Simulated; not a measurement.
# Ta3N3, PBE with spin-orbit coupling: a self-consistent calculation at fixed positions

Program: an electronic-structure code (development build), plane waves with its own PAW datasets. The cell matches entry 2106407 of the Crystallography Open Database, at 0.967 times its volume per atom.

## Input

Lengths are in Å, energies in eV and positions fractional. Keys for the starting density, mixing and convergence are left out.

```yaml
crystal:
  lattice:
    - [5.1375626, 0.0, 0.0]
    - [-2.5687813, 4.4492617, 0.0]
    - [0.0, 0.0, 2.87826111]
  atoms:
    - { symbol: Ta, position: [0.3333, 0.6667, 0.5] }
    - { symbol: Ta, position: [0.6667, 0.3333, 0.5] }
    - { symbol: Ta, position: [0.0, 0.0, 0.0] }
    - { symbol: "N", position: [0.3928, 0.0, 0.0] }
    - { symbol: "N", position: [0.6072, 0.6072, 0.0] }
    - { symbol: "N", position: [0.0, 0.3928, 0.0] }
kpoints:
  mp_grid: { grid: [4, 4, 6], shift: [0.0, 0.0, 0.5] }
magnetization:
  noncollinear: true
  spin_orbit: true
scf:
  occupations: { method: fermi_dirac }
hamiltonian:
  pseudopotentials: { kind: paw_fr }
  xc: pbe
basis:
  ecutwfc: 420
```

## Result

- Free energy: -31023.2245 eV per cell, -5170.5374 eV per atom (its zero depends on the PAW datasets)
- Energy extrapolated to zero smearing: -31023.2014 eV per cell
- Valence electrons: 54
- k-points at the start of the run: 21
- Spin: spinor wavefunctions, with every site's spin moment under 0.01 μB

Electrons near each atom are the smooth valence density's integral over a sphere (radii in Å: Ta 1.40, N 1.02). The spheres may overlap, only waves up to 11 Å⁻¹ are summed, and the values aren't ionic charges.

| Atom | Electrons |
|---|---|
| Ta 1 | 11.80 |
| Ta 2 | 11.80 |
| Ta 3 | 11.73 |
| N 4 | 5.22 |
| N 5 | 5.22 |
| N 6 | 5.22 |

Long-wave Fourier components of the smooth valence density, as its integral over the cell times exp(-iG·r), in electrons:

| h k l | d, Å | Re | Im |
|---|---|---|---|
| 0 1 0 | 4.449 | -2.28 | 0.00 |
| 1 0 0 | 4.449 | -2.28 | 0.00 |
| 1 -1 0 | 4.449 | -2.29 | 0.00 |
| 0 0 1 | 2.878 | 3.48 | 0.00 |
| 1 1 0 | 2.569 | 12.1 | -6.58 |
| 1 -2 0 | 2.569 | 12.1 | -6.58 |
| 2 -1 0 | 2.569 | 12.1 | 6.58 |
| 0 1 1 | 2.417 | 8.11 | 0.00 |
| 0 1 -1 | 2.417 | 8.11 | 0.00 |
| 1 0 1 | 2.417 | 8.11 | 0.00 |
| 1 0 -1 | 2.417 | 8.11 | 0.00 |
| 1 -1 1 | 2.417 | 8.12 | 0.00 |
| 1 -1 -1 | 2.417 | 8.12 | 0.00 |
| 0 2 0 | 2.225 | 3.64 | 0.00 |

This state isn't known to be the ground state.
